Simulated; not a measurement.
# Ga4V2Sc2, PBEsol +U with spin-orbit coupling: a self-consistent calculation at fixed positions

Program: an electronic-structure code (development build), plane waves with its own PAW datasets. The cell is a known structure type with other elements put in, at an estimated volume. It was generated, and needn't be a real material.

## Input

Lengths are in Å, energies in eV and positions fractional. Keys for the starting density, mixing and convergence are left out.

```yaml
crystal:
  lattice:
    - [4.072774, 0.0, 0.0]
    - [2.036387, -4.818323, 0.0]
    - [0.0, 0.0, -6.524308]
  atoms:
    - { symbol: Ga, position: [0.364, 0.272, 0.05] }
    - { symbol: Ga, position: [0.636, 0.728, 0.55] }
    - { symbol: Ga, position: [0.636, 0.728, 0.95] }
    - { symbol: Ga, position: [0.364, 0.272, 0.45] }
    - { symbol: V, position: [0.204, 0.592, 0.75], spin: 2, spin_axis: [0.0, 0.0, -1.0] }
    - { symbol: V, position: [0.796, 0.408, 0.25], spin: -2, spin_axis: [0.0, 0.0, -1.0] }
    - { symbol: Sc, position: [0.915, 0.17, 0.75] }
    - { symbol: Sc, position: [0.085, 0.83, 0.25] }
kpoints:
  mp_grid: { grid: [5, 4, 3], shift: [0.0, 0.0, 0.0] }
magnetization:
  noncollinear: true
  spin_orbit: true
scf:
  occupations: { method: fermi_dirac }
hamiltonian:
  pseudopotentials: { kind: paw_fr }
  xc: pbesol
  hubbard:
    projectors: all-electron-ortho-atomic
    sites: [{ species: V, l: d, u_eff: 3.13 }]
basis:
  ecutwfc: 420
```

## Result

- Free energy: -24962.6814 eV per cell, -3120.3352 eV per atom (its zero depends on the PAW datasets)
- Energy extrapolated to zero smearing: -24962.5894 eV per cell
- Valence electrons: 100
- k-points at the start of the run: 40
- Spin: spinor wavefunctions
- Total spin moment of the cell: about (0.0, 0.0, 0.0) μB

Electrons near each atom are the smooth valence density's integral over a sphere (radii in Å: Ga 1.40, V 1.40, Sc 1.40). The spheres may overlap, only waves up to 11 Å⁻¹ are summed, and the values aren't ionic charges. The spin moments are the program's own, under a smooth weight round each atom that overlaps its neighbours', so an atom can show some of a neighbour's spin and they needn't add up to the total.

| Atom | Electrons | Spin moment (x, y, z), μB |
|---|---|---|
| Ga 1 | 12.44 | 0.00, 0.00, 0.02 |
| Ga 2 | 12.44 | 0.00, 0.00, -0.02 |
| Ga 3 | 12.44 | 0.00, 0.00, -0.02 |
| Ga 4 | 12.44 | 0.00, 0.00, 0.02 |
| V 5 | 12.53 | 0.00, 0.00, -2.33 |
| V 6 | 12.53 | 0.00, 0.00, 2.33 |
| Sc 7 | 9.62 | 0.00, 0.00, -0.03 |
| Sc 8 | 9.62 | 0.00, 0.00, 0.03 |

Eigenvalues of the Hubbard occupation matrices (spin and orbital together):

- V 5 3d: 0.06 0.08 0.10 0.12 0.15 0.55 0.65 0.73 0.77 0.79
- V 6 3d: 0.06 0.08 0.10 0.12 0.15 0.55 0.65 0.73 0.77 0.79

Long-wave Fourier components of the smooth valence density, as its integral over the cell times exp(-iG·r), in electrons:

| h k l | d, Å | Re | Im |
|---|---|---|---|
| 0 1 0 | 4.818 | -15.8 | 0.00 |
| 0 1 1 | 3.876 | -9.91 | 0.00 |
| 0 1 -1 | 3.876 | 9.91 | 0.00 |
| 1 0 0 | 3.752 | -8.25 | 0.00 |
| 1 1 0 | 3.752 | -8.24 | 0.00 |
| 0 0 2 | 3.262 | -0.54 | 0.00 |
| 1 0 1 | 3.252 | 1.30 | 0.00 |
| 1 0 -1 | 3.252 | -1.30 | 0.00 |
| 1 1 1 | 3.252 | -1.30 | 0.00 |
| 1 1 -1 | 3.252 | 1.30 | 0.00 |
| 0 1 2 | 2.701 | 3.70 | 0.00 |
| 0 1 -2 | 2.701 | 3.70 | 0.00 |
| 1 2 0 | 2.522 | 16.1 | 0.00 |
| 1 -1 0 | 2.522 | 16.1 | 0.00 |

This state isn't known to be the ground state.
